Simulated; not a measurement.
# Bi2Au4, PBE: a self-consistent calculation at fixed positions

Program: an electronic-structure code (development build), plane waves with its own PAW datasets. The cell is strained, with displaced atoms. It was generated, and needn't be a real material.

## Input

Lengths are in Å, energies in eV and positions fractional. Keys for the starting density, mixing and convergence are left out.

```yaml
crystal:
  lattice:
    - [-0.011734, 3.868506, 3.838369]
    - [3.868322, 0.007341, 3.819294]
    - [3.889974, 3.871083, -0.014311]
  atoms:
    - { symbol: Bi, position: [0.012474, 0.010591, 0.945939] }
    - { symbol: Bi, position: [0.294577, 0.182075, 0.280572] }
    - { symbol: Au, position: [0.707899, 0.631753, 0.5189] }
    - { symbol: Au, position: [0.115493, 0.686766, 0.616847] }
    - { symbol: Au, position: [0.678659, 0.627661, 0.05288] }
    - { symbol: Au, position: [0.661908, 0.201583, 0.550501] }
kpoints:
  mp_grid: { grid: [4, 4, 4], shift: [0.5, 0.0, 0.5] }
magnetization:
  spin_polarized: false
scf:
  occupations: { method: gaussian, width: 0.0247 }
  lower_state_search: "off"
hamiltonian:
  pseudopotentials: { kind: paw }
  xc: pbe
basis:
  ecutwfc: 420
```

## Result

- Free energy: -77387.3483 eV per cell, -12897.8914 eV per atom (its zero depends on the PAW datasets)
- Energy extrapolated to zero smearing: -77387.3475 eV per cell
- Valence electrons: 106
- k-points at the start of the run: 32
- Spin: not polarised

Electrons near each atom are the smooth valence density's integral over a sphere (radii in Å: Bi 1.40, Au 1.40). The spheres may overlap, only waves up to 11 Å⁻¹ are summed, and the values aren't ionic charges.

| Atom | Electrons |
|---|---|
| Bi 1 | 12.87 |
| Bi 2 | 12.91 |
| Au 3 | 18.20 |
| Au 4 | 18.19 |
| Au 5 | 18.16 |
| Au 6 | 18.21 |

Long-wave Fourier components of the smooth valence density, as its integral over the cell times exp(-iG·r), in electrons:

| h k l | d, Å | Re | Im |
|---|---|---|---|
| 0 0 1 | 4.474 | -18.1 | 4.65 |
| 1 0 0 | 4.471 | 0.69 | 19.7 |
| 1 1 1 | 4.452 | -15.0 | -2.14 |
| 0 1 0 | 4.441 | -6.71 | 10.8 |
| 0 1 1 | 3.885 | -2.30 | 2.50 |
| 1 0 1 | 3.866 | 2.89 | 7.36 |
| 1 1 0 | 3.836 | 1.35 | -3.98 |
| 1 1 2 | 2.744 | 17.1 | -11.2 |
| 1 0 -1 | 2.741 | 7.42 | -12.8 |
| 1 -1 0 | 2.737 | 12.1 | -20.3 |
| 2 1 1 | 2.725 | 13.3 | -2.25 |
| 0 1 -1 | 2.721 | 14.2 | 3.29 |
| 1 2 1 | 2.718 | 13.8 | 4.20 |
| 0 1 2 | 2.346 | 4.12 | 21.5 |

This state isn't known to be the ground state.
